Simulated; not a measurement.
# O6RhNa2H6, a composed functional: a self-consistent calculation at fixed positions

Program: an electronic-structure code (development build), plane waves with its own PAW datasets. The cell is a known structure type with other elements put in, at an estimated volume. It was generated, and needn't be a real material.

## Input

Lengths are in Å, energies in eV and positions fractional. Keys for the starting density, mixing and convergence are left out.

```yaml
crystal:
  lattice:
    - [2.878532, 4.98576, 0.0]
    - [-2.878532, 4.98576, 0.0]
    - [0.0, 0.0, 4.694708]
  atoms:
    - { symbol: O, position: [0.296, 0.727, 0.256] }
    - { symbol: O, position: [0.977, 0.296, 0.256] }
    - { symbol: O, position: [0.727, 0.977, 0.256] }
    - { symbol: O, position: [0.704, 0.273, 0.744] }
    - { symbol: O, position: [0.023, 0.704, 0.744] }
    - { symbol: O, position: [0.273, 0.023, 0.744] }
    - { symbol: Rh, position: [0.0, 0.0, 0.0] }
    - { symbol: Na, position: [0.3333, 0.3334, 0.0] }
    - { symbol: Na, position: [0.6667, 0.6666, 0.0] }
    - { symbol: H, position: [0.346, 0.803, 0.404] }
    - { symbol: H, position: [0.851, 0.346, 0.404] }
    - { symbol: H, position: [0.803, 0.851, 0.404] }
    - { symbol: H, position: [0.654, 0.197, 0.596] }
    - { symbol: H, position: [0.149, 0.654, 0.596] }
    - { symbol: H, position: [0.197, 0.149, 0.596] }
kpoints:
  mp_grid: { grid: [4, 4, 4], shift: [0.0, 0.0, 0.0] }
magnetization:
  spin_polarized: false
scf:
  occupations: { method: fermi_dirac }
  lower_state_search: "off"
hamiltonian:
  pseudopotentials: { kind: paw }
  xc: { exchange: slater, correlation: pbe }
basis:
  ecutwfc: 420
```

## Result

- Free energy: -12514.2178 eV per cell, -834.2812 eV per atom (its zero depends on the PAW datasets)
- Energy extrapolated to zero smearing: -12514.1194 eV per cell
- Valence electrons: 77
- k-points at the start of the run: 36
- Spin: not polarised

Electrons near each atom are the smooth valence density's integral over a sphere (radii in Å: O 0.95, Rh 1.40, Na 1.40, H 0.66). The spheres may overlap, only waves up to 11 Å⁻¹ are summed, and the values aren't ionic charges.

| Atom | Electrons |
|---|---|
| O 1 | 5.79 |
| O 2 | 5.79 |
| O 3 | 5.79 |
| O 4 | 5.79 |
| O 5 | 5.79 |
| O 6 | 5.79 |
| Rh 7 | 16.59 |
| Na 8 | 8.46 |
| Na 9 | 8.46 |
| H 10 | 1.12 |
| H 11 | 1.12 |
| H 12 | 1.12 |
| H 13 | 1.12 |
| H 14 | 1.12 |
| H 15 | 1.12 |

Long-wave Fourier components of the smooth valence density, as its integral over the cell times exp(-iG·r), in electrons:

| h k l | d, Å | Re | Im |
|---|---|---|---|
| 0 1 0 | 4.986 | 12.8 | 0.00 |
| 1 0 0 | 4.986 | 12.8 | 0.00 |
| 1 1 0 | 4.986 | 12.8 | 0.00 |
| 0 0 1 | 4.695 | 24.4 | 0.00 |
| 0 1 1 | 3.418 | 6.17 | 0.00 |
| 0 1 -1 | 3.418 | 1.61 | 0.00 |
| 1 0 1 | 3.418 | 6.18 | 0.00 |
| 1 0 -1 | 3.418 | 1.62 | 0.00 |
| 1 1 1 | 3.418 | 1.62 | 0.00 |
| 1 1 -1 | 3.418 | 6.18 | 0.00 |
| 1 -1 0 | 2.878 | 10.6 | 0.00 |
| 1 2 0 | 2.878 | 10.6 | 0.00 |
| 2 1 0 | 2.878 | 10.6 | 0.00 |
| 0 2 0 | 2.493 | -4.91 | 0.00 |

This state isn't known to be the ground state.
